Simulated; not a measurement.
# Cl4Ru, a composed functional: a self-consistent calculation at fixed positions

Program: an electronic-structure code (development build), plane waves with its own PAW datasets. The cell is a known structure type with other elements put in, then strained and with its atoms displaced. It was generated, and needn't be a real material.

## Input

Lengths are in Å, energies in eV and positions fractional. Keys for the starting density, mixing and convergence are left out.

```yaml
crystal:
  lattice:
    - [4.26162, 4.29427, 0.059626]
    - [4.134468, -4.173181, 0.168395]
    - [-0.102378, 0.046507, -3.515347]
  atoms:
    - { symbol: Cl, position: [0.198461, 0.802241, 0.496056] }
    - { symbol: Cl, position: [0.815799, 0.181848, 0.515824] }
    - { symbol: Ru, position: [0.002174, 0.007907, 0.000138], spin: 2.0 }
    - { symbol: Cl, position: [0.276084, 0.273241, 0.008623] }
    - { symbol: Cl, position: [0.717651, 0.728182, 0.017896] }
kpoints:
  mp_grid: { grid: [3, 3, 5], shift: [0, 0, 0] }
magnetization:
  spin_polarized: true
scf:
  occupations: { method: fermi_dirac }
hamiltonian:
  pseudopotentials: { kind: paw }
  xc: { preset: r2scan0, exx: 0.084 }
basis:
  ecutwfc: 500
```

## Result

- Free energy: -10227.4458 eV per cell, -2045.4892 eV per atom (its zero depends on the PAW datasets)
- Energy extrapolated to zero smearing: -10227.4455 eV per cell
- Valence electrons: 44
- k-points at the start of the run: 23
- Spin: collinear
- Total spin moment of the cell: about 2.0 μB

Electrons near each atom are the smooth valence density's integral over a sphere (radii in Å: Cl 1.28, Ru 1.40). The spheres may overlap, only waves up to 11 Å⁻¹ are summed, and the values aren't ionic charges. The spin moments are the program's own, from other spheres that don't overlap.

| Atom | Electrons | Spin moment, μB |
|---|---|---|
| Cl 1 | 6.20 | 0.00 |
| Cl 2 | 6.28 | 0.03 |
| Ru 3 | 15.03 | 1.25 |
| Cl 4 | 6.19 | 0.19 |
| Cl 5 | 6.15 | 0.16 |

Long-wave Fourier components of the smooth valence density, as the integral over the cell of the density times exp(-iG·r), in electrons:

| h k l | d, Å | Re | Im |
|---|---|---|---|
| 1 0 0 | 6.049 | 15.8 | -0.41 |
| 0 1 0 | 5.867 | 16.2 | -0.39 |
| 1 -1 0 | 4.231 | 14.6 | 1.33 |
| 1 1 0 | 4.191 | 12.1 | -0.88 |
| 0 0 1 | 3.510 | 10.6 | -0.38 |
| 0 1 -1 | 3.093 | 5.44 | -0.84 |
| 1 0 -1 | 3.065 | 6.02 | -0.24 |
| 2 0 0 | 3.024 | -2.09 | -0.07 |
| 1 0 1 | 3.008 | 5.55 | 0.17 |
| 0 1 1 | 2.937 | 6.47 | -0.45 |
| 0 2 0 | 2.933 | -1.95 | -1.36 |
| 1 1 -1 | 2.770 | -3.10 | -1.40 |
| 1 -1 1 | 2.739 | 18.7 | -0.57 |
| 2 -1 0 | 2.699 | 2.03 | 0.90 |

This state isn't known to be the ground state.
